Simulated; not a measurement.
# Ni5Br2Al, r2SCAN: a self-consistent calculation at fixed positions

Program: an electronic-structure code (development build), plane waves with its own PAW datasets. The cell is a known structure type with other elements put in, at an estimated volume. It was generated, and needn't be a real material.

## Input

Lengths are in Å, energies in eV and positions fractional. Keys for the starting density, mixing and convergence are left out.

```yaml
crystal:
  lattice:
    - [0.0, 3.644964, 0.0]
    - [3.644964, 0.0, 0.0]
    - [1.822482, 1.822482, -8.797118]
  atoms:
    - { symbol: Ni, position: [0.0, 0.0, 0.0] }
    - { symbol: Br, position: [0.18277, 0.18277, 0.63446] }
    - { symbol: Br, position: [0.81723, 0.81723, 0.36554] }
    - { symbol: Ni, position: [0.58894, 0.08894, 0.82212] }
    - { symbol: Ni, position: [0.08894, 0.58894, 0.82212] }
    - { symbol: Ni, position: [0.41106, 0.91106, 0.17788] }
    - { symbol: Ni, position: [0.91106, 0.41106, 0.17788] }
    - { symbol: Al, position: [0.5, 0.5, 0.0] }
kpoints:
  mp_grid: { grid: [5, 5, 2], shift: [0.5, 0.5, 0.5] }
magnetization:
  spin_polarized: false
scf:
  occupations: { method: methfessel_paxton, width: 0.0548 }
  lower_state_search: "off"
hamiltonian:
  pseudopotentials: { kind: paw }
  xc: r2scan
basis:
  ecutwfc: 500
```

## Result

- Free energy: -35354.6909 eV per cell, -4419.3364 eV per atom (its zero depends on the PAW datasets)
- Energy extrapolated to zero smearing: -35354.6910 eV per cell
- Valence electrons: 107
- k-points at the start of the run: 15
- Spin: not polarised

Electrons near each atom are the smooth valence density's integral over a sphere (radii in Å: Ni 1.38, Br 1.40, Al 1.40). The spheres may overlap, only waves up to 11 Å⁻¹ are summed, and the values aren't ionic charges.

| Atom | Electrons |
|---|---|
| Ni 1 | 18.19 |
| Br 2 | 6.20 |
| Br 3 | 6.20 |
| Ni 4 | 17.98 |
| Ni 5 | 17.98 |
| Ni 6 | 17.98 |
| Ni 7 | 17.98 |
| Al 8 | 2.86 |

Long-wave Fourier components of the smooth valence density, as its integral over the cell times exp(-iG·r), in electrons:

| h k l | d, Å | Re | Im |
|---|---|---|---|
| 0 0 1 | 8.797 | 41.9 | 0.00 |
| 0 0 2 | 4.399 | -22.4 | 0.00 |
| 0 1 0 | 3.569 | 16.7 | 0.00 |
| 0 1 1 | 3.569 | 16.7 | 0.00 |
| 1 0 0 | 3.569 | 16.7 | 0.00 |
| 1 0 1 | 3.569 | 16.7 | 0.00 |
| 0 1 2 | 3.096 | 7.58 | 0.00 |
| 0 1 -1 | 3.096 | 7.58 | 0.00 |
| 1 0 2 | 3.096 | 7.58 | 0.00 |
| 1 0 -1 | 3.096 | 7.58 | 0.00 |
| 0 0 3 | 2.932 | -34.5 | 0.00 |
| 1 1 1 | 2.577 | -33.5 | 0.00 |
| 1 -1 0 | 2.577 | -33.5 | 0.00 |
| 0 1 3 | 2.532 | 15.6 | 0.00 |

This state isn't known to be the ground state.
